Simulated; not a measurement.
# Ga2Zr3S8Sr, r2SCAN: a self-consistent calculation at fixed positions

Program: an electronic-structure code (development build), plane waves with its own PAW datasets. The cell is a known structure type with other elements put in, then strained and with its atoms displaced. It was generated, and needn't be a real material.

## Input

Lengths are in Å, energies in eV and positions fractional. Keys for the starting density, mixing and convergence are left out.

```yaml
crystal:
  lattice:
    - [3.873138, 6.701264, 0.02055]
    - [-3.860764, 6.69412, -0.004151]
    - [0.019784, 0.007583, 6.159935]
  atoms:
    - { symbol: Ga, position: [0.670686, 0.654551, 0.394596] }
    - { symbol: Ga, position: [0.333939, 0.32158, 0.584494] }
    - { symbol: Zr, position: [0.517495, 0.487288, 0.998085] }
    - { symbol: Zr, position: [0.006902, 0.487159, 0.002528] }
    - { symbol: Zr, position: [0.504723, 0.991522, 0.011601] }
    - { symbol: S, position: [0.654652, 0.657428, 0.783098] }
    - { symbol: S, position: [0.33962, 0.337804, 0.221598] }
    - { symbol: S, position: [0.351817, 0.82363, 0.231925] }
    - { symbol: S, position: [0.831897, 0.351634, 0.237092] }
    - { symbol: S, position: [0.825179, 0.814193, 0.242996] }
    - { symbol: S, position: [0.193661, 0.177942, 0.768856] }
    - { symbol: S, position: [0.1808, 0.630788, 0.760989] }
    - { symbol: S, position: [0.645612, 0.189426, 0.762265] }
    - { symbol: Sr, position: [0.011025, 0.989001, 0.520414] }
kpoints:
  mp_grid: { grid: [3, 3, 3], shift: [0.5, 0.0, 0.5] }
magnetization:
  spin_polarized: false
scf:
  occupations: { method: fermi_dirac }
  lower_state_search: "off"
hamiltonian:
  pseudopotentials: { kind: paw }
  xc: r2scan
basis:
  ecutwfc: 500
```

## Result

- Free energy: -30987.3863 eV per cell, -2213.3847 eV per atom (its zero depends on the PAW datasets)
- Energy extrapolated to zero smearing: -30987.2601 eV per cell
- Valence electrons: 120
- k-points at the start of the run: 14
- Spin: not polarised

Electrons near each atom are the smooth valence density's integral over a sphere (radii in Å: Ga 1.40, Zr 1.40, S 1.32, Sr 1.40). The spheres may overlap, only waves up to 11 Å⁻¹ are summed, and the values aren't ionic charges.

| Atom | Electrons |
|---|---|
| Ga 1 | 12.29 |
| Ga 2 | 12.36 |
| Zr 3 | 10.09 |
| Zr 4 | 10.03 |
| Zr 5 | 9.98 |
| S 6 | 5.51 |
| S 7 | 5.54 |
| S 8 | 5.47 |
| S 9 | 5.53 |
| S 10 | 5.47 |
| S 11 | 5.57 |
| S 12 | 5.48 |
| S 13 | 5.50 |
| Sr 14 | 8.05 |

Long-wave Fourier components of the smooth valence density, as its integral over the cell times exp(-iG·r), in electrons:

| h k l | d, Å | Re | Im |
|---|---|---|---|
| 1 0 0 | 6.703 | -16.5 | 0.00 |
| 1 1 0 | 6.698 | -16.0 | -1.64 |
| 0 1 0 | 6.692 | -17.3 | -1.86 |
| 0 0 1 | 6.160 | 6.69 | -1.01 |
| 1 0 1 | 4.551 | 5.03 | 2.22 |
| 0 1 -1 | 4.542 | -19.1 | -1.17 |
| 1 1 1 | 4.539 | -18.2 | 0.43 |
| 1 1 -1 | 4.528 | 5.24 | -3.35 |
| 0 1 1 | 4.522 | 5.33 | 0.87 |
| 1 0 -1 | 4.520 | -19.1 | 0.81 |
| 2 1 0 | 3.870 | 19.0 | 2.66 |
| 1 -1 0 | 3.867 | 18.8 | -2.77 |
| 1 2 0 | 3.864 | 18.9 | 2.44 |
| 2 0 0 | 3.352 | 2.72 | -2.21 |

This state isn't known to be the ground state.
